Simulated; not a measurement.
# Nd2P2, r2SCAN: a self-consistent calculation at fixed positions

Program: an electronic-structure code (development build), plane waves with its own PAW datasets. The cell is strained, with displaced atoms. It was generated, and needn't be a real material.

## Input

Lengths are in Å, energies in eV and positions fractional. Keys for the starting density, mixing and convergence are left out.

```yaml
crystal:
  lattice:
    - [-3.077331, 6.044516, 2.977058]
    - [3.028398, -0.007252, 2.942628]
    - [3.03713, 3.010149, -0.015984]
  atoms:
    - { symbol: Nd, position: [0.002986, 0.073678, 0.991697] }
    - { symbol: Nd, position: [0.511768, 0.488612, 0.98119] }
    - { symbol: P, position: [0.247677, 0.762584, 0.501821] }
    - { symbol: P, position: [0.741618, 0.264857, 0.522666] }
kpoints:
  mp_grid: { grid: [3, 5, 5], shift: [0.0, 0.5, 0.0] }
magnetization:
  spin_polarized: false
scf:
  occupations: { method: methfessel_paxton, width: 0.02 }
hamiltonian:
  pseudopotentials: { kind: paw }
  xc: r2scan
basis:
  ecutwfc: 500
```

## Result

- Free energy: -16209.1276 eV per cell, -4052.2819 eV per atom (its zero depends on the PAW datasets)
- Energy extrapolated to zero smearing: -16209.1275 eV per cell
- Valence electrons: 38
- k-points at the start of the run: 38
- Spin: not polarised

Electrons near each atom are the smooth valence density's integral over a sphere (radii in Å: Nd 1.40, P 1.39). The spheres may overlap, only waves up to 11 Å⁻¹ are summed, and the values aren't ionic charges.

| Atom | Electrons |
|---|---|
| Nd 1 | 11.42 |
| Nd 2 | 11.43 |
| P 3 | 4.51 |
| P 4 | 4.54 |

Long-wave Fourier components of the smooth valence density, as the integral over the cell of the density times exp(-iG·r), in electrons:

| h k l | d, Å | Re | Im |
|---|---|---|---|
| 1 0 0 | 6.982 | -0.14 | 0.64 |
| 0 1 1 | 3.643 | -0.12 | -4.81 |
| 1 0 1 | 3.634 | -0.25 | -0.07 |
| 0 1 0 | 3.575 | -0.86 | -4.10 |
| 2 0 0 | 3.491 | 10.4 | -1.80 |
| 0 0 1 | 3.478 | 10.4 | 1.72 |
| 1 -1 0 | 3.464 | 9.63 | 1.61 |
| 1 1 1 | 3.454 | 9.70 | -1.67 |
| 1 -1 -1 | 3.045 | 16.2 | 1.57 |
| 2 0 1 | 3.018 | 16.8 | -0.14 |
| 1 1 0 | 2.959 | 15.6 | -3.13 |
| 2 -1 0 | 2.780 | -0.25 | 3.79 |
| 1 0 -1 | 2.767 | 0.33 | 0.73 |
| 2 1 1 | 2.738 | -0.69 | -2.79 |

A later search on this cell and these settings reached a state 1.2 meV per atom lower, so the state above isn't the ground state. Spin polarisation was switched off, and a magnetic state may lie much lower.
